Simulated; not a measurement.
# Cu2Rh4S8, PBE: a self-consistent calculation at fixed positions

Program: an electronic-structure code (development build), plane waves with its own PAW datasets. The cell matches entry 9012150 of the Crystallography Open Database, at 1.017 times its volume per atom.

## Input

Lengths are in Å, energies in eV and positions fractional. Keys for the starting density, mixing and convergence are left out.

```yaml
crystal:
  lattice:
    - [0.0, 4.923737, 4.923737]
    - [4.923737, 0.0, 4.923737]
    - [4.923737, 4.923737, 0.0]
  atoms:
    - { symbol: Cu, position: [0.0, 0.0, 0.0] }
    - { symbol: Cu, position: [0.25, 0.25, 0.25] }
    - { symbol: Rh, position: [0.625, 0.625, 0.625] }
    - { symbol: Rh, position: [0.125, 0.625, 0.625] }
    - { symbol: Rh, position: [0.625, 0.625, 0.125] }
    - { symbol: Rh, position: [0.625, 0.125, 0.625] }
    - { symbol: S, position: [0.384, 0.384, 0.384] }
    - { symbol: S, position: [0.402, 0.866, 0.866] }
    - { symbol: S, position: [0.384, 0.384, 0.848] }
    - { symbol: S, position: [0.866, 0.402, 0.866] }
    - { symbol: S, position: [0.848, 0.384, 0.384] }
    - { symbol: S, position: [0.866, 0.866, 0.866] }
    - { symbol: S, position: [0.384, 0.848, 0.384] }
    - { symbol: S, position: [0.866, 0.866, 0.402] }
kpoints:
  mp_grid: { grid: [3, 3, 3], shift: [0.0, 0.0, 0.0] }
magnetization:
  spin_polarized: false
scf:
  occupations: { method: fermi_dirac }
  lower_state_search: "off"
hamiltonian:
  pseudopotentials: { kind: paw }
  xc: pbe
basis:
  ecutwfc: 420
```

## Result

- Free energy: -46084.9218 eV per cell, -3291.7801 eV per atom (its zero depends on the PAW datasets)
- Energy extrapolated to zero smearing: -46084.8001 eV per cell
- Valence electrons: 154
- k-points at the start of the run: 4
- Spin: not polarised

Electrons near each atom are the smooth valence density's integral over a sphere (radii in Å: Cu 1.40, Rh 1.40, S 1.32). The spheres may overlap, only waves up to 11 Å⁻¹ are summed, and the values aren't ionic charges.

| Atom | Electrons |
|---|---|
| Cu 1 | 18.78 |
| Cu 2 | 18.78 |
| Rh 3 | 16.51 |
| Rh 4 | 16.51 |
| Rh 5 | 16.51 |
| Rh 6 | 16.51 |
| S 7 | 5.47 |
| S 8 | 5.47 |
| S 9 | 5.47 |
| S 10 | 5.47 |
| S 11 | 5.47 |
| S 12 | 5.47 |
| S 13 | 5.47 |
| S 14 | 5.47 |

Long-wave Fourier components of the smooth valence density, as its integral over the cell times exp(-iG·r), in electrons:

| h k l | d, Å | Re | Im |
|---|---|---|---|
| 0 0 1 | 5.685 | -5.67 | 5.67 |
| 0 1 0 | 5.685 | -5.67 | 5.67 |
| 1 0 0 | 5.685 | -5.67 | 5.67 |
| 1 1 1 | 5.685 | -5.67 | -5.67 |
| 0 1 -1 | 3.482 | 31.1 | 0.00 |
| 1 0 -1 | 3.482 | 31.1 | 0.00 |
| 1 1 2 | 3.482 | 31.1 | 0.00 |
| 1 2 1 | 3.482 | 31.1 | 0.00 |
| 1 -1 0 | 3.482 | 31.1 | 0.00 |
| 2 1 1 | 3.482 | 31.1 | 0.00 |
| 0 1 2 | 2.969 | 29.0 | 29.0 |
| 0 2 1 | 2.969 | 29.0 | 29.0 |
| 1 0 2 | 2.969 | 29.0 | 29.0 |
| 1 1 -1 | 2.969 | 29.0 | -29.0 |

This state isn't known to be the ground state.
